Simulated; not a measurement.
# Rh8B4Te8Cu4Cl4, r2SCAN: a self-consistent calculation at fixed positions

Program: an electronic-structure code (development build), plane waves with its own PAW datasets. The cell is a stack of two films. It was generated, and needn't be a real material.

## Input

Lengths are in Å, energies in eV and positions fractional. Keys for the starting density, mixing and convergence are left out.

```yaml
crystal:
  lattice:
    - [5.259282, 0.102088, -0.068895]
    - [-0.164096, -8.404988, 0.070916]
    - [-0.187759, -0.120234, 14.771476]
  atoms:
    - { symbol: Rh, position: [0.084121, 0.161963, 0.216481] }
    - { symbol: Rh, position: [0.24442, 0.650701, 0.212506] }
    - { symbol: Rh, position: [0.578585, 0.652936, 0.043276] }
    - { symbol: Rh, position: [0.744579, 0.144223, 0.045315] }
    - { symbol: Rh, position: [0.939458, 0.864865, 0.117341] }
    - { symbol: Rh, position: [0.402819, 0.355352, 0.12097] }
    - { symbol: Rh, position: [0.435692, 0.94076, 0.142065] }
    - { symbol: Rh, position: [0.896276, 0.441544, 0.146293] }
    - { symbol: B, position: [0.64171, 0.164972, 0.224327] }
    - { symbol: B, position: [0.696205, 0.669476, 0.223266] }
    - { symbol: B, position: [0.146051, 0.632013, 0.04017] }
    - { symbol: B, position: [0.187, 0.133834, 0.040138] }
    - { symbol: Te, position: [0.246726, 0.907116, 0.880064] }
    - { symbol: Te, position: [0.73221, 0.601943, 0.727804] }
    - { symbol: Te, position: [0.671829, 0.259018, 0.369816] }
    - { symbol: Te, position: [0.170268, 0.562213, 0.520402] }
    - { symbol: Cu, position: [0.596595, 0.0914, 0.801592] }
    - { symbol: Cu, position: [0.098243, 0.431776, 0.809138] }
    - { symbol: Cu, position: [0.3203, 0.076842, 0.445469] }
    - { symbol: Cu, position: [0.821321, 0.752638, 0.446039] }
    - { symbol: Te, position: [0.440659, 0.611085, 0.888927] }
    - { symbol: Te, position: [0.960651, 0.915133, 0.721717] }
    - { symbol: Te, position: [0.471513, 0.568636, 0.360607] }
    - { symbol: Te, position: [0.963657, 0.26758, 0.526554] }
    - { symbol: Cl, position: [0.338025, 0.265071, 0.709013] }
    - { symbol: Cl, position: [0.850173, 0.246859, 0.895973] }
    - { symbol: Cl, position: [0.563662, 0.910925, 0.543183] }
    - { symbol: Cl, position: [0.058459, 0.916372, 0.34427] }
kpoints:
  mp_grid: { grid: [4, 2, 2], shift: [0.5, 0.5, 0.0] }
magnetization:
  spin_polarized: false
scf:
  occupations: { method: fermi_dirac }
  lower_state_search: "off"
hamiltonian:
  pseudopotentials: { kind: paw }
  xc: r2scan
basis:
  ecutwfc: 500
```

## Result

- Free energy: -138755.5964 eV per cell, -4955.5570 eV per atom (its zero depends on the PAW datasets)
- Energy extrapolated to zero smearing: -138755.2783 eV per cell
- Valence electrons: 380
- k-points at the start of the run: 8
- Spin: not polarised

Electrons near each atom are the smooth valence density's integral over a sphere (radii in Å: Rh 1.40, B 1.15, Te 1.40, Cu 1.40, Cl 1.28). The spheres may overlap, only waves up to 11 Å⁻¹ are summed, and the values aren't ionic charges.

| Atom | Electrons |
|---|---|
| Rh 1 | 15.97 |
| Rh 2 | 16.12 |
| Rh 3 | 16.22 |
| Rh 4 | 16.02 |
| Rh 5 | 15.99 |
| Rh 6 | 16.00 |
| Rh 7 | 15.99 |
| Rh 8 | 16.00 |
| B 9 | 2.36 |
| B 10 | 2.24 |
| B 11 | 2.21 |
| B 12 | 2.17 |
| Te 13 | 14.07 |
| Te 14 | 14.03 |
| Te 15 | 14.14 |
| Te 16 | 14.09 |
| Cu 17 | 18.40 |
| Cu 18 | 18.37 |
| Cu 19 | 18.35 |
| Cu 20 | 18.34 |
| Te 21 | 14.22 |
| Te 22 | 14.01 |
| Te 23 | 14.12 |
| Te 24 | 14.07 |
| Cl 25 | 6.21 |
| Cl 26 | 6.30 |
| Cl 27 | 6.22 |
| Cl 28 | 6.22 |

Long-wave Fourier components of the smooth valence density, as its integral over the cell times exp(-iG·r), in electrons:

| h k l | d, Å | Re | Im |
|---|---|---|---|
| 0 0 1 | 14.766 | 28.5 | -35.4 |
| 0 1 0 | 8.399 | -1.31 | 1.76 |
| 0 0 2 | 7.383 | -7.56 | -4.94 |
| 0 1 1 | 7.351 | -1.35 | 3.26 |
| 0 1 -1 | 7.252 | 1.60 | 1.26 |
| 0 1 2 | 5.589 | 4.21 | 8.33 |
| 0 1 -2 | 5.502 | 4.67 | 6.54 |
| 1 0 0 | 5.255 | -0.76 | -1.47 |
| 1 0 -1 | 4.991 | -10.6 | -4.14 |
| 0 0 3 | 4.922 | -89.4 | -78.9 |
| 1 0 1 | 4.912 | -27.9 | 8.44 |
| 1 -1 0 | 4.534 | -2.84 | 12.9 |
| 1 1 0 | 4.380 | 2.87 | -1.63 |
| 1 -1 -1 | 4.372 | -3.80 | 28.7 |

This state isn't known to be the ground state.
